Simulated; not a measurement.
# GeHoAu, PBE: a self-consistent calculation at fixed positions

Program: an electronic-structure code (development build), plane waves with its own PAW datasets. The cell is a known structure type with other elements put in, at an estimated volume. It was generated, and needn't be a real material.

## Input

Lengths are in Å, energies in eV and positions fractional. Keys for the starting density, mixing and convergence are left out.

```yaml
crystal:
  lattice:
    - [0.0, 3.208336, 3.208336]
    - [3.208336, 0.0, 3.208336]
    - [3.208336, 3.208336, 0.0]
  atoms:
    - { symbol: Ge, position: [0.0, 0.0, 0.0] }
    - { symbol: Ho, position: [0.5, 0.5, 0.5] }
    - { symbol: Au, position: [0.25, 0.25, 0.25] }
kpoints:
  mp_grid: { grid: [5, 5, 5], shift: [0.0, 0.0, 0.0] }
magnetization:
  spin_polarized: false
scf:
  occupations: { method: gaussian, width: 0.137 }
  lower_state_search: "off"
hamiltonian:
  pseudopotentials: { kind: paw }
  xc: pbe
basis:
  ecutwfc: 420
```

## Result

- Free energy: -28762.7405 eV per cell, -9587.5802 eV per atom (its zero depends on the PAW datasets)
- Energy extrapolated to zero smearing: -28762.5769 eV per cell
- Valence electrons: 54
- k-points at the start of the run: 10
- Spin: not polarised

Electrons near each atom are the smooth valence density's integral over a sphere (radii in Å: Ge 1.40, Ho 1.40, Au 1.40). The spheres may overlap, only waves up to 11 Å⁻¹ are summed, and the values aren't ionic charges.

| Atom | Electrons |
|---|---|
| Ge 1 | 12.86 |
| Ho 2 | 19.10 |
| Au 3 | 18.08 |

Long-wave Fourier components of the smooth valence density, as the integral over the cell of the density times exp(-iG·r), in electrons:

| h k l | d, Å | Re | Im |
|---|---|---|---|
| 0 1 0 | 3.705 | -4.62 | -13.7 |
| 1 0 0 | 3.705 | -4.62 | -13.7 |
| 0 0 1 | 3.705 | -4.62 | -13.7 |
| 1 1 1 | 3.705 | -4.62 | 13.7 |
| 0 1 1 | 3.208 | 11.8 | 0.00 |
| 1 0 1 | 3.208 | 11.8 | 0.00 |
| 1 1 0 | 3.208 | 11.8 | 0.00 |
| 1 -1 0 | 2.269 | 27.3 | 0.00 |
| 0 1 -1 | 2.269 | 27.3 | 0.00 |
| 1 0 -1 | 2.269 | 27.3 | 0.00 |
| 1 1 2 | 2.269 | 27.3 | 0.00 |
| 1 2 1 | 2.269 | 27.3 | 0.00 |
| 2 1 1 | 2.269 | 27.3 | 0.00 |
| 1 -1 1 | 1.935 | -1.97 | -6.54 |

This state isn't known to be the ground state. Spin polarisation was switched off, and a magnetic state may lie much lower.
